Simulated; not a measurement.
# I6CdPd, a composed functional: a self-consistent calculation at fixed positions

Program: an electronic-structure code (development build), plane waves with its own PAW datasets. The cell is a known structure type with other elements put in, then strained and with its atoms displaced. It was generated, and needn't be a real material.

## Input

Lengths are in Å, energies in eV and positions fractional. Keys for the starting density, mixing and convergence are left out.

```yaml
crystal:
  lattice:
    - [7.190137, 0.009351, -0.004537]
    - [-3.58697, 6.218846, 0.005864]
    - [-3.596653, 2.073751, 6.784746]
  atoms:
    - { symbol: I, position: [0.281686, 0.123757, 0.75727] }
    - { symbol: I, position: [0.922233, 0.422903, 0.786112] }
    - { symbol: I, position: [0.596074, 0.754054, 0.731369] }
    - { symbol: I, position: [0.764865, 0.924517, 0.274542] }
    - { symbol: I, position: [0.059044, 0.598868, 0.20618] }
    - { symbol: I, position: [0.433293, 0.256678, 0.254377] }
    - { symbol: Cd, position: [0.523279, 0.514704, 0.501466] }
    - { symbol: Pd, position: [0.995614, 0.981879, 0.988776] }
kpoints:
  mp_grid: { grid: [3, 3, 3], shift: [0.0, 0.5, 0.0] }
magnetization:
  spin_polarized: false
scf:
  occupations: { method: fermi_dirac }
  lower_state_search: "off"
hamiltonian:
  pseudopotentials: { kind: paw }
  xc: { exchange: { rpw86: 0.1, b88: 0.9 }, correlation: pbe }
basis:
  ecutwfc: 420
```

## Result

- Free energy: -60497.3551 eV per cell, -7562.1694 eV per atom (its zero depends on the PAW datasets)
- Energy extrapolated to zero smearing: -60497.2086 eV per cell
- Valence electrons: 140
- k-points at the start of the run: 14
- Spin: not polarised

Electrons near each atom are the smooth valence density's integral over a sphere (radii in Å: I 1.40, Cd 1.40, Pd 1.40). The spheres may overlap, only waves up to 11 Å⁻¹ are summed, and the values aren't ionic charges.

| Atom | Electrons |
|---|---|
| I 1 | 15.01 |
| I 2 | 15.00 |
| I 3 | 15.03 |
| I 4 | 15.00 |
| I 5 | 15.01 |
| I 6 | 14.98 |
| Cd 7 | 18.69 |
| Pd 8 | 16.96 |

Long-wave Fourier components of the smooth valence density, as its integral over the cell times exp(-iG·r), in electrons:

| h k l | d, Å | Re | Im |
|---|---|---|---|
| 0 0 1 | 6.781 | 1.80 | 1.56 |
| 1 0 0 | 5.959 | -2.09 | 7.15 |
| 1 -1 -1 | 5.950 | -6.84 | -7.20 |
| 0 1 0 | 5.949 | -3.48 | 1.56 |
| 1 0 -1 | 5.316 | 37.4 | -3.26 |
| 0 1 1 | 5.311 | 27.2 | -3.43 |
| 1 -1 0 | 5.302 | 33.9 | -6.58 |
| 1 -1 -2 | 3.940 | 25.7 | -1.88 |
| 1 0 1 | 3.940 | 37.9 | -6.86 |
| 0 1 -1 | 3.936 | 20.4 | -0.17 |
| 1 1 0 | 3.598 | -10.4 | 4.12 |
| 2 -1 -1 | 3.595 | -5.07 | -4.04 |
| 1 -2 -1 | 3.590 | -4.24 | -5.92 |
| 1 0 -2 | 3.408 | 5.91 | -2.68 |

This state isn't known to be the ground state.
